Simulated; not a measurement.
# Ga5LuAg, r2SCAN0: a self-consistent calculation at fixed positions

Program: an electronic-structure code (development build), plane waves with its own PAW datasets. The cell is a known structure type with other elements put in, at an estimated volume. It was generated, and needn't be a real material.

## Input

Lengths are in Å, energies in eV and positions fractional. Keys for the starting density, mixing and convergence are left out.

```yaml
crystal:
  lattice:
    - [4.30464, 0.0, 0.0]
    - [0.0, 4.30464, 0.0]
    - [0.0, 0.0, 6.836781]
  atoms:
    - { symbol: Ga, position: [0.0, 0.5, 0.3048] }
    - { symbol: Ga, position: [0.5, 0.0, 0.3048] }
    - { symbol: Ga, position: [0.0, 0.5, 0.6952] }
    - { symbol: Ga, position: [0.5, 0.0, 0.6952] }
    - { symbol: Lu, position: [0.0, 0.0, 0.0] }
    - { symbol: Ag, position: [0.0, 0.0, 0.5] }
    - { symbol: Ga, position: [0.5, 0.5, 0.0] }
kpoints:
  mp_grid: { grid: [3, 3, 2], shift: [0, 0, 0] }
magnetization:
  spin_polarized: false
scf:
  occupations: { method: fermi_dirac }
hamiltonian:
  pseudopotentials: { kind: paw }
  xc: r2scan0
basis:
  ecutwfc: 500
```

## Result

The hybrid ran on the mesh above. Its free energy and density were then corrected to a 4×4×3 mesh, by adding the change that an r2SCAN run showed between the two meshes.

- Free energy: -41288.8889 eV per cell, -5898.4127 eV per atom (its zero depends on the PAW datasets)
- Valence electrons: 109
- k-points at the start of the run: 6
- Spin: not polarised

Electrons near each atom are the smooth valence density's integral over a sphere (radii in Å: Ga 1.40, Lu 1.40, Ag 1.40). The spheres may overlap, only waves up to 11 Å⁻¹ are summed, and the values aren't ionic charges.

| Atom | Electrons |
|---|---|
| Ga 1 | 12.07 |
| Ga 2 | 12.07 |
| Ga 3 | 12.07 |
| Ga 4 | 12.07 |
| Lu 5 | 22.86 |
| Ag 6 | 18.68 |
| Ga 7 | 11.92 |

Long-wave Fourier components of the smooth valence density, as its integral over the cell times exp(-iG·r), in electrons:

| h k l | d, Å | Re | Im |
|---|---|---|---|
| 0 0 1 | 6.837 | 1.34 | 0.00 |
| 0 1 0 | 4.305 | 25.1 | 0.00 |
| 1 0 0 | 4.305 | 25.1 | 0.00 |
| 0 1 1 | 3.643 | -5.33 | 0.00 |
| 0 1 -1 | 3.643 | -5.33 | 0.00 |
| 1 0 1 | 3.643 | -5.33 | 0.00 |
| 1 0 -1 | 3.643 | -5.33 | 0.00 |
| 0 0 2 | 3.418 | 11.9 | 0.00 |
| 1 1 0 | 3.044 | 2.48 | 0.00 |
| 1 -1 0 | 3.044 | 2.48 | 0.00 |
| 1 1 1 | 2.781 | 24.9 | 0.00 |
| 1 1 -1 | 2.781 | 24.9 | 0.00 |
| 1 -1 1 | 2.781 | 24.9 | 0.00 |
| 1 -1 -1 | 2.781 | 24.9 | 0.00 |

This state isn't known to be the ground state.
